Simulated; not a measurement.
# Rh4Er2, r2SCAN: a self-consistent calculation at fixed positions

Program: an electronic-structure code (development build), plane waves with its own PAW datasets. The cell is a known structure type with other elements put in, at an estimated volume. It was generated, and needn't be a real material.

## Input

Lengths are in Å, energies in eV and positions fractional. Keys for the starting density, mixing and convergence are left out.

```yaml
crystal:
  lattice:
    - [0.0, 3.653502, 3.653502]
    - [3.653502, 0.0, 3.653502]
    - [3.653502, 3.653502, 0.0]
  atoms:
    - { symbol: Rh, position: [0.625, 0.625, 0.625] }
    - { symbol: Rh, position: [0.125, 0.625, 0.625] }
    - { symbol: Rh, position: [0.625, 0.625, 0.125] }
    - { symbol: Rh, position: [0.625, 0.125, 0.625] }
    - { symbol: Er, position: [0.0, 0.0, 0.0] }
    - { symbol: Er, position: [0.25, 0.25, 0.25] }
kpoints:
  mp_grid: { grid: [4, 4, 4], shift: [0.0, 0.0, 0.0] }
magnetization:
  spin_polarized: false
scf:
  occupations: { method: gaussian, width: 0.0471 }
  lower_state_search: standard
hamiltonian:
  pseudopotentials: { kind: paw }
  xc: r2scan
basis:
  ecutwfc: 500
```

## Result

- Free energy: -49857.6376 eV per cell, -8309.6063 eV per atom (its zero depends on the PAW datasets)
- Energy extrapolated to zero smearing: -49857.6114 eV per cell
- Valence electrons: 112
- k-points at the start of the run: 36 (the crystal's symmetry wasn't imposed)
- Spin: not polarised

Electrons near each atom are the smooth valence density's integral over a sphere (radii in Å: Rh 1.40, Er 1.40). The spheres may overlap, only waves up to 11 Å⁻¹ are summed, and the values aren't ionic charges.

| Atom | Electrons |
|---|---|
| Rh 1 | 16.60 |
| Rh 2 | 16.60 |
| Rh 3 | 16.60 |
| Rh 4 | 16.61 |
| Er 5 | 20.15 |
| Er 6 | 20.15 |

Long-wave Fourier components of the smooth valence density, as its integral over the cell times exp(-iG·r), in electrons:

| h k l | d, Å | Re | Im |
|---|---|---|---|
| 0 0 1 | 4.219 | -1.48 | 1.48 |
| 0 1 0 | 4.219 | -1.48 | 1.48 |
| 1 0 0 | 4.219 | -1.48 | 1.48 |
| 1 1 1 | 4.219 | -1.48 | -1.48 |
| 0 1 -1 | 2.583 | 25.9 | 0.00 |
| 1 0 -1 | 2.583 | 25.9 | 0.00 |
| 1 1 2 | 2.583 | 25.9 | 0.00 |
| 1 2 1 | 2.583 | 25.9 | 0.00 |
| 1 -1 0 | 2.583 | 25.9 | 0.00 |
| 2 1 1 | 2.583 | 25.9 | 0.00 |
| 0 1 2 | 2.203 | 22.2 | 22.2 |
| 0 2 1 | 2.203 | 22.2 | 22.2 |
| 1 0 2 | 2.203 | 22.2 | 22.2 |
| 1 1 -1 | 2.203 | 22.2 | -22.2 |

This state isn't known to be the ground state.
